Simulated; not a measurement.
# Co2As2, r2SCAN: a self-consistent calculation at fixed positions

Program: an electronic-structure code (development build), plane waves with its own PAW datasets. The cell is a known structure type with other elements put in, at an estimated volume. It was generated, and needn't be a real material.

## Input

Lengths are in Å, energies in eV and positions fractional. Keys for the starting density, mixing and convergence are left out.

```yaml
crystal:
  lattice:
    - [1.899455, 3.289949, 0.0]
    - [-1.899455, 3.289949, 0.0]
    - [0.0, 0.0, 4.8001]
  atoms:
    - { symbol: Co, position: [0.0, 0.0, 0.0] }
    - { symbol: Co, position: [0.0, 0.0, 0.5] }
    - { symbol: As, position: [0.33333, 0.33334, 0.25] }
    - { symbol: As, position: [0.66666, 0.66667, 0.75] }
kpoints:
  mp_grid: { grid: [6, 6, 4], shift: [0.0, 0.0, 0.5] }
magnetization:
  spin_polarized: false
scf:
  occupations: { method: gaussian, width: 0.0417 }
  lower_state_search: "off"
hamiltonian:
  pseudopotentials: { kind: paw }
  xc: r2scan
basis:
  ecutwfc: 500
```

## Result

- Free energy: -19992.3636 eV per cell, -4998.0909 eV per atom (its zero depends on the PAW datasets)
- Energy extrapolated to zero smearing: -19992.3618 eV per cell
- Valence electrons: 64
- k-points at the start of the run: 14
- Spin: not polarised

Electrons near each atom are the smooth valence density's integral over a sphere (radii in Å: Co 1.39, As 1.40). The spheres may overlap, only waves up to 11 Å⁻¹ are summed, and the values aren't ionic charges.

| Atom | Electrons |
|---|---|
| Co 1 | 17.00 |
| Co 2 | 17.00 |
| As 3 | 14.21 |
| As 4 | 14.21 |

Long-wave Fourier components of the smooth valence density, as the integral over the cell of the density times exp(-iG·r), in electrons:

| h k l | d, Å | Re | Im |
|---|---|---|---|
| 0 1 0 | 3.290 | 15.8 | 0.00 |
| 1 0 0 | 3.290 | 15.8 | 0.00 |
| 1 1 0 | 3.290 | 15.8 | 0.00 |
| 0 1 1 | 2.714 | -16.2 | 0.00 |
| 0 1 -1 | 2.714 | 16.2 | 0.00 |
| 1 0 1 | 2.714 | -16.2 | 0.00 |
| 1 0 -1 | 2.714 | 16.2 | 0.00 |
| 1 1 1 | 2.714 | 16.2 | 0.00 |
| 1 1 -1 | 2.714 | -16.2 | 0.00 |
| 0 0 2 | 2.400 | 5.07 | 0.00 |
| 0 1 2 | 1.939 | 25.5 | 0.00 |
| 0 1 -2 | 1.939 | 25.5 | 0.00 |
| 1 0 2 | 1.939 | 25.5 | 0.00 |
| 1 0 -2 | 1.939 | 25.5 | 0.00 |

This state isn't known to be the ground state. Spin polarisation was switched off, and a magnetic state may lie much lower.
